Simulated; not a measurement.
# TeIBi, PBE: a self-consistent calculation at fixed positions

Program: an electronic-structure code (development build), plane waves with its own PAW datasets. The cell is strained, with displaced atoms. It was generated, and needn't be a real material.

## Input

Lengths are in Å, energies in eV and positions fractional. Keys for the starting density, mixing and convergence are left out.

```yaml
crystal:
  lattice:
    - [4.336935, 0.103554, 2.8e-05]
    - [-2.078787, 3.627731, 0.063475]
    - [4.4e-05, 0.115296, 6.861609]
  atoms:
    - { symbol: Te, position: [0.701444, 0.321419, 0.413871] }
    - { symbol: I, position: [0.337614, 0.684536, 0.732104] }
    - { symbol: Bi, position: [0.99416, 0.013664, 0.989252] }
kpoints:
  mp_grid: { grid: [5, 5, 3], shift: [0.5, 0.0, 0.5] }
magnetization:
  spin_polarized: false
scf:
  occupations: { method: fermi_dirac }
  lower_state_search: "off"
hamiltonian:
  pseudopotentials: { kind: paw }
  xc: pbe
basis:
  ecutwfc: 420
```

## Result

- Free energy: -26888.1047 eV per cell, -8962.7016 eV per atom (its zero depends on the PAW datasets)
- Energy extrapolated to zero smearing: -26888.0724 eV per cell
- Valence electrons: 48
- k-points at the start of the run: 38
- Spin: not polarised

Electrons near each atom are the smooth valence density's integral over a sphere (radii in Å: Te 1.40, I 1.40, Bi 1.40). The spheres may overlap, only waves up to 11 Å⁻¹ are summed, and the values aren't ionic charges.

| Atom | Electrons |
|---|---|
| Te 1 | 13.94 |
| I 2 | 15.02 |
| Bi 3 | 12.68 |

Long-wave Fourier components of the smooth valence density, as its integral over the cell times exp(-iG·r), in electrons:

| h k l | d, Å | Re | Im |
|---|---|---|---|
| 0 0 1 | 6.859 | -1.05 | 8.43 |
| 1 0 0 | 3.814 | 0.09 | 0.84 |
| 0 1 0 | 3.675 | -0.02 | 0.06 |
| 1 -1 0 | 3.656 | -5.26 | 3.27 |
| 0 0 2 | 3.429 | 2.84 | 8.02 |
| 1 0 1 | 3.357 | 26.3 | -10.6 |
| 1 0 -1 | 3.310 | -2.33 | -3.46 |
| 0 1 1 | 3.286 | -1.73 | 4.49 |
| 1 -1 -1 | 3.251 | 27.7 | 7.70 |
| 1 -1 1 | 3.203 | 2.91 | 4.09 |
| 0 1 -1 | 3.194 | 26.6 | 7.28 |
| 1 0 2 | 2.571 | 1.39 | 10.9 |
| 0 1 2 | 2.551 | 16.3 | -13.1 |
| 1 0 -2 | 2.529 | 17.9 | 11.1 |

This state isn't known to be the ground state.
